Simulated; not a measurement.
# N4O8, PBE: a self-consistent calculation at fixed positions

Program: an electronic-structure code (development build), plane waves with its own PAW datasets. The cell is disordered. It was generated, and needn't be a real material.

## Input

Lengths are in Å, energies in eV and positions fractional. Keys for the starting density, mixing and convergence are left out.

```yaml
crystal:
  lattice:
    - [5.131354, 0.138561, -1.271324]
    - [-0.361689, 5.648964, 0.519467]
    - [-0.252631, -0.092535, 6.177917]
  atoms:
    - { symbol: "N", position: [0.610757, 0.756108, 0.800161] }
    - { symbol: "N", position: [0.51636, 0.323156, 0.877921] }
    - { symbol: "N", position: [0.971795, 0.220392, 0.468052] }
    - { symbol: "N", position: [0.029686, 0.096488, 0.884331] }
    - { symbol: O, position: [0.086292, 0.520351, 0.754546] }
    - { symbol: O, position: [0.323575, 0.761336, 0.060694] }
    - { symbol: O, position: [0.354357, 0.49303, 0.483345] }
    - { symbol: O, position: [0.732931, 0.999793, 0.133847] }
    - { symbol: O, position: [0.541734, 0.107974, 0.531301] }
    - { symbol: O, position: [0.980947, 0.470529, 0.118549] }
    - { symbol: O, position: [0.154002, 0.866876, 0.366737] }
    - { symbol: O, position: [0.748832, 0.712678, 0.450285] }
kpoints:
  mp_grid: { grid: [4, 3, 3], shift: [0.5, 0.0, 0.5] }
magnetization:
  spin_polarized: false
scf:
  occupations: { method: fermi_dirac }
  lower_state_search: "off"
hamiltonian:
  pseudopotentials: { kind: paw }
  xc: pbe
basis:
  ecutwfc: 420
```

## Result

- Free energy: -6011.2898 eV per cell, -500.9408 eV per atom (its zero depends on the PAW datasets)
- Energy extrapolated to zero smearing: -6010.9972 eV per cell
- Valence electrons: 68
- k-points at the start of the run: 18
- Spin: not polarised

Electrons near each atom are the smooth valence density's integral over a sphere (radii in Å: N 1.02, O 0.95). The spheres may overlap, only waves up to 11 Å⁻¹ are summed, and the values aren't ionic charges.

| Atom | Electrons |
|---|---|
| N 1 | 3.88 |
| N 2 | 3.89 |
| N 3 | 3.88 |
| N 4 | 3.88 |
| O 5 | 5.03 |
| O 6 | 5.02 |
| O 7 | 5.02 |
| O 8 | 5.04 |
| O 9 | 5.03 |
| O 10 | 5.03 |
| O 11 | 5.01 |
| O 12 | 5.02 |

Long-wave Fourier components of the smooth valence density, as the integral over the cell of the density times exp(-iG·r), in electrons:

| h k l | d, Å | Re | Im |
|---|---|---|---|
| 0 0 1 | 5.923 | -3.29 | -0.48 |
| 0 1 0 | 5.663 | -1.15 | 4.55 |
| 1 0 0 | 5.073 | 2.33 | -0.41 |
| 1 0 -1 | 4.521 | 1.92 | 4.40 |
| 0 1 1 | 4.234 | 5.24 | -4.46 |
| 0 1 -1 | 3.965 | -4.37 | 6.15 |
| 1 -1 0 | 3.850 | -5.06 | 9.36 |
| 1 1 0 | 3.711 | -1.40 | 4.28 |
| 1 -1 -1 | 3.686 | -5.29 | -0.59 |
| 1 0 1 | 3.414 | 3.47 | -3.72 |
| 1 1 -1 | 3.398 | 3.39 | 0.64 |
| 0 0 2 | 2.962 | 10.3 | 3.73 |
| 1 1 1 | 2.941 | 1.18 | -6.82 |
| 1 0 -2 | 2.936 | -9.21 | -1.39 |

This state isn't known to be the ground state.
